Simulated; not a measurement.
# Ga4Sb4Zn2, a composed functional: a self-consistent calculation at fixed positions

Program: an electronic-structure code (development build), plane waves with its own PAW datasets. The cell is a known structure type with other elements put in, then strained and with its atoms displaced. It was generated, and needn't be a real material.

## Input

Lengths are in Å, energies in eV and positions fractional. Keys for the starting density, mixing and convergence are left out.

```yaml
crystal:
  lattice:
    - [-0.047499, 0.191127, 6.302768]
    - [6.128419, -3.151151, 3.004404]
    - [6.125507, 3.052087, -3.10086]
  atoms:
    - { symbol: Ga, position: [0.305283, 0.070028, 0.667926] }
    - { symbol: Ga, position: [0.701533, 0.927813, 0.329785] }
    - { symbol: Ga, position: [0.205117, 0.64528, 0.071968] }
    - { symbol: Ga, position: [0.789313, 0.331699, 0.914253] }
    - { symbol: Sb, position: [0.29978, 0.789151, 0.411764] }
    - { symbol: Sb, position: [0.709284, 0.196617, 0.584754] }
    - { symbol: Sb, position: [0.201777, 0.417283, 0.836329] }
    - { symbol: Sb, position: [0.763644, 0.600225, 0.169106] }
    - { symbol: Zn, position: [0.26316, 0.507465, 0.479621] }
    - { symbol: Zn, position: [0.715749, 0.503768, 0.465938] }
kpoints:
  mp_grid: { grid: [4, 3, 3], shift: [0.0, 0.5, 0.5] }
magnetization:
  spin_polarized: false
scf:
  occupations: { method: fermi_dirac, width: 0.016 }
  lower_state_search: "off"
hamiltonian:
  pseudopotentials: { kind: paw }
  xc: { exchange: r2scan, correlation: pbe }
basis:
  ecutwfc: 500
```

## Result

- Free energy: -47797.3582 eV per cell, -4779.7358 eV per atom (its zero depends on the PAW datasets)
- Energy extrapolated to zero smearing: -47797.3573 eV per cell
- Valence electrons: 136
- k-points at the start of the run: 19
- Spin: not polarised

Electrons near each atom are the smooth valence density's integral over a sphere (radii in Å: Ga 1.40, Sb 1.40, Zn 1.40). The spheres may overlap, only waves up to 11 Å⁻¹ are summed, and the values aren't ionic charges.

| Atom | Electrons |
|---|---|
| Ga 1 | 11.60 |
| Ga 2 | 11.63 |
| Ga 3 | 11.73 |
| Ga 4 | 11.68 |
| Sb 5 | 13.42 |
| Sb 6 | 13.36 |
| Sb 7 | 13.04 |
| Sb 8 | 13.23 |
| Zn 9 | 11.94 |
| Zn 10 | 12.06 |

Long-wave Fourier components of the smooth valence density, as its integral over the cell times exp(-iG·r), in electrons:

| h k l | d, Å | Re | Im |
|---|---|---|---|
| 0 1 1 | 6.126 | 25.6 | 2.91 |
| 0 1 0 | 5.698 | -27.2 | 1.47 |
| 1 0 -1 | 5.632 | 2.41 | -3.30 |
| 0 0 1 | 5.627 | -20.9 | -3.29 |
| 1 1 0 | 5.565 | 6.11 | 1.08 |
| 1 0 0 | 4.625 | -6.32 | 0.75 |
| 1 1 -1 | 4.351 | -7.37 | 1.03 |
| 1 -1 -1 | 3.731 | -1.86 | 4.92 |
| 1 1 1 | 3.653 | -6.52 | 0.30 |
| 1 2 0 | 3.548 | -5.82 | -2.05 |
| 1 0 -2 | 3.547 | -2.08 | -3.36 |
| 0 2 1 | 3.465 | -17.4 | -1.04 |
| 1 -1 -2 | 3.449 | 3.73 | 4.56 |
| 0 1 2 | 3.417 | -22.4 | -7.07 |

This state isn't known to be the ground state.
